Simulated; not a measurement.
# Ag2Sb2Ba2, PBE: a self-consistent calculation at fixed positions

Program: an electronic-structure code (development build), plane waves with its own PAW datasets. The cell matches entry 1509224 of the Crystallography Open Database, at 1.045 times its volume per atom.

## Input

Lengths are in Å, energies in eV and positions fractional. Keys for the starting density, mixing and convergence are left out.

```yaml
crystal:
  lattice:
    - [2.454269, 4.250914, 0.0]
    - [-2.454269, 4.250914, 0.0]
    - [0.0, 0.0, 9.312727]
  atoms:
    - { symbol: Ag, position: [0.0, 0.0, 0.0] }
    - { symbol: Ag, position: [0.0, 0.0, 0.5] }
    - { symbol: Sb, position: [0.3333, 0.3334, 0.75] }
    - { symbol: Sb, position: [0.6666, 0.6667, 0.25] }
    - { symbol: Ba, position: [0.3333, 0.3334, 0.25] }
    - { symbol: Ba, position: [0.6666, 0.6667, 0.75] }
kpoints:
  mp_grid: { grid: [4, 4, 2], shift: [0.0, 0.0, 0.5] }
magnetization:
  spin_polarized: false
scf:
  occupations: { method: fermi_dirac }
  lower_state_search: "off"
hamiltonian:
  pseudopotentials: { kind: paw }
  xc: pbe
basis:
  ecutwfc: 420
```

## Result

- Free energy: -40046.6444 eV per cell, -6674.4407 eV per atom (its zero depends on the PAW datasets)
- Energy extrapolated to zero smearing: -40046.5814 eV per cell
- Valence electrons: 88
- k-points at the start of the run: 7
- Spin: not polarised

Electrons near each atom are the smooth valence density's integral over a sphere (radii in Å: Ag 1.40, Sb 1.40, Ba 1.40). The spheres may overlap, only waves up to 11 Å⁻¹ are summed, and the values aren't ionic charges.

| Atom | Electrons |
|---|---|
| Ag 1 | 17.86 |
| Ag 2 | 17.86 |
| Sb 3 | 13.28 |
| Sb 4 | 13.28 |
| Ba 5 | 7.59 |
| Ba 6 | 7.59 |

Long-wave Fourier components of the smooth valence density, as its integral over the cell times exp(-iG·r), in electrons:

| h k l | d, Å | Re | Im |
|---|---|---|---|
| 0 0 2 | 4.656 | -4.27 | 0.00 |
| 0 1 0 | 4.251 | 13.9 | 0.01 |
| 1 0 0 | 4.251 | 13.9 | -0.01 |
| 1 1 0 | 4.251 | 13.9 | 0.00 |
| 0 1 1 | 3.867 | 9.88 | 0.00 |
| 0 1 -1 | 3.867 | -9.88 | 0.00 |
| 1 0 1 | 3.867 | 9.88 | 0.00 |
| 1 0 -1 | 3.867 | -9.88 | 0.00 |
| 1 1 1 | 3.867 | -9.88 | 0.00 |
| 1 1 -1 | 3.867 | 9.88 | 0.00 |
| 0 1 2 | 3.139 | 39.0 | 0.00 |
| 0 1 -2 | 3.139 | 39.0 | 0.00 |
| 1 0 2 | 3.139 | 39.0 | 0.00 |
| 1 0 -2 | 3.139 | 39.0 | 0.00 |

This state isn't known to be the ground state.
